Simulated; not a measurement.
# SrGaHB, a composed functional: a self-consistent calculation at fixed positions

Program: an electronic-structure code (development build), plane waves with its own PAW datasets. The cell is a known structure type with other elements put in, at an estimated volume. It was generated, and needn't be a real material.

## Input

Lengths are in Å, energies in eV and positions fractional. Keys for the starting density, mixing and convergence are left out.

```yaml
crystal:
  lattice:
    - [2.029104, 3.514511, 0.0]
    - [-2.029104, 3.514511, 0.0]
    - [0.0, 0.0, 4.84735]
  atoms:
    - { symbol: Sr, position: [0.0, 0.0, 0.0] }
    - { symbol: Ga, position: [0.6667, 0.6666, 0.5494] }
    - { symbol: H, position: [0.6667, 0.6666, 0.9031] }
    - { symbol: B, position: [0.3333, 0.3334, 0.4444] }
kpoints:
  mp_grid: { grid: [3, 3, 2], shift: [0, 0, 0] }
magnetization:
  spin_polarized: false
scf:
  occupations: { method: fermi_dirac, width: 0.1001 }
hamiltonian:
  pseudopotentials: { kind: paw }
  xc:
    exchange: hjs_pbesol
    correlation: pbesol
    exx: { coeff: 0.331, omega: 0.275 }
basis:
  ecutwfc: 420
```

## Result

The hybrid ran on the mesh above. Its free energy and density were then corrected to a 5×5×4 mesh, by adding the change that a PBEsol run showed between the two meshes.

- Free energy: -7442.8167 eV per cell, -1860.7042 eV per atom (its zero depends on the PAW datasets)
- Valence electrons: 27
- k-points at the start of the run: 8
- Spin: not polarised

Electrons near each atom are the smooth valence density's integral over a sphere (radii in Å: Sr 1.40, Ga 1.40, H 0.66, B 1.15). The spheres may overlap, only waves up to 11 Å⁻¹ are summed, and the values aren't ionic charges.

| Atom | Electrons |
|---|---|
| Sr 1 | 8.06 |
| Ga 2 | 12.06 |
| H 3 | 0.69 |
| B 4 | 2.35 |

Long-wave Fourier components of the smooth valence density, as its integral over the cell times exp(-iG·r), in electrons:

| h k l | d, Å | Re | Im |
|---|---|---|---|
| 0 0 1 | 4.847 | -4.93 | 3.07 |
| 0 1 0 | 3.514 | -0.70 | 7.70 |
| 1 0 0 | 3.514 | -0.70 | 7.70 |
| 1 1 0 | 3.514 | -0.70 | -7.70 |
| 0 1 1 | 2.845 | 5.73 | -7.15 |
| 0 1 -1 | 2.845 | 11.8 | -4.47 |
| 1 0 1 | 2.845 | 5.72 | -7.15 |
| 1 0 -1 | 2.845 | 11.8 | -4.48 |
| 1 1 1 | 2.845 | 11.8 | 4.48 |
| 1 1 -1 | 2.845 | 5.72 | 7.15 |
| 0 0 2 | 2.424 | 10.7 | -3.53 |
| 1 2 0 | 2.029 | 10.2 | 0.00 |
| 1 -1 0 | 2.029 | 10.2 | 0.00 |
| 2 1 0 | 2.029 | 10.2 | 0.00 |

This state isn't known to be the ground state.
